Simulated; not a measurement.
# LuAg, r2SCAN: a self-consistent calculation at fixed positions

Program: an electronic-structure code (development build), plane waves with its own PAW datasets. The cell is a known structure type with other elements put in, at an estimated volume. It was generated, and needn't be a real material.

## Input

Lengths are in Å, energies in eV and positions fractional. Keys for the starting density, mixing and convergence are left out.

```yaml
crystal:
  lattice:
    - [3.480612, 0.0, 0.0]
    - [0.0, 3.480612, 0.0]
    - [0.0, 0.0, 3.480612]
  atoms:
    - { symbol: Lu, position: [0.5, 0.5, 0.5] }
    - { symbol: Ag, position: [0.0, 0.0, 0.0] }
kpoints:
  mp_grid: { grid: [5, 5, 5], shift: [0.0, 0.0, 0.0] }
magnetization:
  spin_polarized: false
scf:
  occupations: { method: fermi_dirac }
  lower_state_search: "off"
hamiltonian:
  pseudopotentials: { kind: paw }
  xc: r2scan
basis:
  ecutwfc: 500
```

## Result

- Free energy: -22348.3363 eV per cell, -11174.1681 eV per atom (its zero depends on the PAW datasets)
- Energy extrapolated to zero smearing: -22348.3230 eV per cell
- Valence electrons: 44
- k-points at the start of the run: 10
- Spin: not polarised

Electrons near each atom are the smooth valence density's integral over a sphere (radii in Å: Lu 1.40, Ag 1.40). The spheres may overlap, only waves up to 11 Å⁻¹ are summed, and the values aren't ionic charges.

| Atom | Electrons |
|---|---|
| Lu 1 | 22.86 |
| Ag 2 | 18.24 |

Long-wave Fourier components of the smooth valence density, as its integral over the cell times exp(-iG·r), in electrons:

| h k l | d, Å | Re | Im |
|---|---|---|---|
| 0 0 1 | 3.481 | -4.60 | 0.00 |
| 0 1 0 | 3.481 | -4.60 | 0.00 |
| 1 0 0 | 3.481 | -4.60 | 0.00 |
| 0 1 1 | 2.461 | 25.7 | 0.00 |
| 0 1 -1 | 2.461 | 25.7 | 0.00 |
| 1 0 1 | 2.461 | 25.7 | 0.00 |
| 1 0 -1 | 2.461 | 25.7 | 0.00 |
| 1 1 0 | 2.461 | 25.7 | 0.00 |
| 1 -1 0 | 2.461 | 25.7 | 0.00 |
| 1 1 1 | 2.010 | -4.42 | 0.00 |
| 1 1 -1 | 2.010 | -4.42 | 0.00 |
| 1 -1 1 | 2.010 | -4.42 | 0.00 |
| 1 -1 -1 | 2.010 | -4.42 | 0.00 |
| 0 0 2 | 1.740 | 17.4 | 0.00 |

This state isn't known to be the ground state.
